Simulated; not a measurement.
# Ce2TeO2, r2SCAN: a self-consistent calculation at fixed positions

Program: an electronic-structure code (development build), plane waves with its own PAW datasets. The cell is a known structure type with other elements put in, at an estimated volume. It was generated, and needn't be a real material.

## Input

Lengths are in Å, energies in eV and positions fractional. Keys for the starting density, mixing and convergence are left out.

```yaml
crystal:
  lattice:
    - [0.0, 4.07094, 0.0]
    - [4.07094, 0.0, 0.0]
    - [2.03547, 2.03547, -6.930892]
  atoms:
    - { symbol: Ce, position: [0.344, 0.344, 0.312], spin: 1.0 }
    - { symbol: Ce, position: [0.656, 0.656, 0.688], spin: 1.0 }
    - { symbol: Te, position: [0.0, 0.0, 0.0] }
    - { symbol: O, position: [0.25, 0.75, 0.5] }
    - { symbol: O, position: [0.75, 0.25, 0.5] }
kpoints:
  mp_grid: { grid: [5, 5, 3], shift: [0.5, 0.5, 0.5] }
magnetization:
  spin_polarized: true
scf:
  occupations: { method: fermi_dirac }
hamiltonian:
  pseudopotentials: { kind: paw }
  xc: r2scan
basis:
  ecutwfc: 500
```

## Result

- Free energy: -21322.0175 eV per cell, -4264.4035 eV per atom (its zero depends on the PAW datasets)
- Energy extrapolated to zero smearing: -21322.0016 eV per cell
- Valence electrons: 52
- k-points at the start of the run: 38 (the crystal's symmetry wasn't imposed)
- Spin: collinear
- Total spin moment of the cell: about 2.0 μB

Electrons near each atom are the smooth valence density's integral over a sphere (radii in Å: Ce 1.40, Te 1.40, O 0.95). The spheres may overlap, only waves up to 11 Å⁻¹ are summed, and the values aren't ionic charges. The spin moments are the program's own, from other spheres that don't overlap.

| Atom | Electrons | Spin moment, μB |
|---|---|---|
| Ce 1 | 9.27 | 0.94 |
| Ce 2 | 9.27 | 0.94 |
| Te 3 | 14.19 | -0.02 |
| O 4 | 5.70 | -0.03 |
| O 5 | 5.70 | -0.02 |

Long-wave Fourier components of the smooth valence density, as its integral over the cell times exp(-iG·r), in electrons:

| h k l | d, Å | Re | Im |
|---|---|---|---|
| 0 0 1 | 6.931 | -4.60 | 0.00 |
| 0 1 0 | 3.906 | 4.28 | 0.00 |
| 0 1 1 | 3.906 | 4.28 | 0.00 |
| 1 0 0 | 3.906 | 4.28 | 0.00 |
| 1 0 1 | 3.906 | 4.28 | 0.00 |
| 0 0 2 | 3.465 | 12.5 | 0.00 |
| 0 1 2 | 3.054 | 18.9 | 0.00 |
| 0 1 -1 | 3.054 | 18.9 | 0.00 |
| 1 0 2 | 3.054 | 18.9 | 0.00 |
| 1 0 -1 | 3.054 | 18.9 | 0.00 |
| 1 1 1 | 2.879 | 8.74 | 0.00 |
| 1 -1 0 | 2.879 | 8.74 | 0.02 |
| 1 1 0 | 2.658 | 13.9 | 0.00 |
| 1 1 2 | 2.658 | 13.9 | 0.00 |

This state isn't known to be the ground state. An open f shell has many self-consistent states, and a run often ends in a higher one.
